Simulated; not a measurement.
# Os4Se8, a composed functional: a self-consistent calculation at fixed positions

Program: an electronic-structure code (development build), plane waves with its own PAW datasets. The cell is strained, with displaced atoms. It was generated, and needn't be a real material.

## Input

Lengths are in Å, energies in eV and positions fractional. Keys for the starting density, mixing and convergence are left out.

```yaml
crystal:
  lattice:
    - [6.076324, 0.016746, -0.003099]
    - [0.016746, 6.101113, 0.024183]
    - [-0.003099, 0.024183, 6.038394]
  atoms:
    - { symbol: Os, position: [0.977144, 0.008791, 0.011375] }
    - { symbol: Os, position: [0.493507, 0.981511, 0.508777] }
    - { symbol: Os, position: [0.490833, 0.522013, 0.990664] }
    - { symbol: Os, position: [0.964955, 0.500088, 0.498314] }
    - { symbol: Se, position: [0.372468, 0.35741, 0.384831] }
    - { symbol: Se, position: [0.10198, 0.637508, 0.899675] }
    - { symbol: Se, position: [0.878507, 0.120533, 0.627715] }
    - { symbol: Se, position: [0.617403, 0.879517, 0.118964] }
    - { symbol: Se, position: [0.615848, 0.618729, 0.601077] }
    - { symbol: Se, position: [0.857057, 0.360898, 0.142021] }
    - { symbol: Se, position: [0.101508, 0.90588, 0.367515] }
    - { symbol: Se, position: [0.378086, 0.123063, 0.886946] }
kpoints:
  mp_grid: { grid: [3, 3, 3], shift: [0.5, 0.5, 0.0] }
magnetization:
  spin_polarized: false
scf:
  occupations: { method: methfessel_paxton, width: 0.2731 }
  lower_state_search: "off"
hamiltonian:
  pseudopotentials: { kind: paw }
  xc: { exchange: r2scan, correlation: pbesol }
basis:
  ecutwfc: 500
```

## Result

- Free energy: -89516.4566 eV per cell, -7459.7047 eV per atom (its zero depends on the PAW datasets)
- Energy extrapolated to zero smearing: -89516.4675 eV per cell
- Valence electrons: 192
- k-points at the start of the run: 14
- Spin: not polarised

Electrons near each atom are the smooth valence density's integral over a sphere (radii in Å: Os 1.40, Se 1.40). The spheres may overlap, only waves up to 11 Å⁻¹ are summed, and the values aren't ionic charges.

| Atom | Electrons |
|---|---|
| Os 1 | 15.16 |
| Os 2 | 14.97 |
| Os 3 | 14.87 |
| Os 4 | 14.94 |
| Se 5 | 15.15 |
| Se 6 | 15.15 |
| Se 7 | 15.27 |
| Se 8 | 15.34 |
| Se 9 | 15.43 |
| Se 10 | 15.30 |
| Se 11 | 15.29 |
| Se 12 | 15.17 |

Long-wave Fourier components of the smooth valence density, as its integral over the cell times exp(-iG·r), in electrons:

| h k l | d, Å | Re | Im |
|---|---|---|---|
| 0 1 0 | 6.101 | 4.92 | -0.79 |
| 1 0 0 | 6.076 | 0.22 | 6.55 |
| 0 0 1 | 6.038 | 0.04 | -3.90 |
| 1 1 0 | 4.317 | 1.67 | -4.87 |
| 0 1 1 | 4.309 | 0.00 | 1.75 |
| 1 -1 0 | 4.293 | 3.68 | -0.49 |
| 1 0 -1 | 4.285 | -0.46 | 0.38 |
| 1 0 1 | 4.281 | 1.61 | -5.24 |
| 0 1 -1 | 4.275 | 4.05 | 3.89 |
| 1 1 1 | 3.520 | 7.02 | 6.02 |
| 1 -1 -1 | 3.510 | 2.67 | 4.13 |
| 1 1 -1 | 3.504 | 10.3 | 8.29 |
| 1 -1 1 | 3.489 | 1.42 | 1.79 |
| 0 2 0 | 3.050 | 37.0 | -2.48 |

This state isn't known to be the ground state.
